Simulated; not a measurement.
# CsI, r2SCAN: a self-consistent calculation at fixed positions

Program: an electronic-structure code (development build), plane waves with its own PAW datasets. The cell is a known structure type with other elements put in, then strained and with its atoms displaced. It was generated, and needn't be a real material.

## Input

Lengths are in Å, energies in eV and positions fractional. Keys for the starting density, mixing and convergence are left out.

```yaml
crystal:
  lattice:
    - [0.035082, 3.703452, 3.695399]
    - [3.738237, 0.019491, 3.71099]
    - [3.749789, 3.730596, 0.007939]
  atoms:
    - { symbol: Cs, position: [0.041619, 0.973269, 0.977647] }
    - { symbol: I, position: [0.469397, 0.57483, 0.464159] }
kpoints:
  mp_grid: { grid: [4, 4, 4], shift: [0.0, 0.0, 0.0] }
magnetization:
  spin_polarized: false
scf:
  occupations: { method: fermi_dirac, width: 0.0139 }
  lower_state_search: "off"
hamiltonian:
  pseudopotentials: { kind: paw }
  xc: r2scan
basis:
  ecutwfc: 500
```

## Result

- Free energy: -13217.2248 eV per cell, -6608.6124 eV per atom (its zero depends on the PAW datasets)
- Energy extrapolated to zero smearing: -13217.2248 eV per cell
- Valence electrons: 26
- k-points at the start of the run: 36
- Spin: not polarised

Electrons near each atom are the smooth valence density's integral over a sphere (radii in Å: Cs 1.40, I 1.40). The spheres may overlap, only waves up to 11 Å⁻¹ are summed, and the values aren't ionic charges.

| Atom | Electrons |
|---|---|
| Cs 1 | 6.72 |
| I 2 | 15.18 |

Long-wave Fourier components of the smooth valence density, as its integral over the cell times exp(-iG·r), in electrons:

| h k l | d, Å | Re | Im |
|---|---|---|---|
| 1 1 1 | 4.309 | -7.97 | 0.92 |
| 0 0 1 | 4.297 | -7.70 | -2.20 |
| 0 1 0 | 4.279 | -6.62 | 6.73 |
| 1 0 0 | 4.255 | -7.88 | -3.77 |
| 0 1 1 | 3.726 | 15.7 | -1.62 |
| 1 0 1 | 3.707 | 15.2 | 4.35 |
| 1 1 0 | 3.699 | 15.7 | -3.68 |
| 1 1 2 | 2.645 | 11.0 | 1.95 |
| 1 2 1 | 2.634 | 9.85 | -3.99 |
| 0 1 -1 | 2.621 | 8.96 | -5.63 |
| 1 0 -1 | 2.617 | 10.8 | -1.12 |
| 2 1 1 | 2.616 | 10.9 | 0.78 |
| 1 -1 0 | 2.612 | 8.90 | 4.56 |
| 1 2 2 | 2.256 | -5.96 | 2.65 |

This state isn't known to be the ground state.
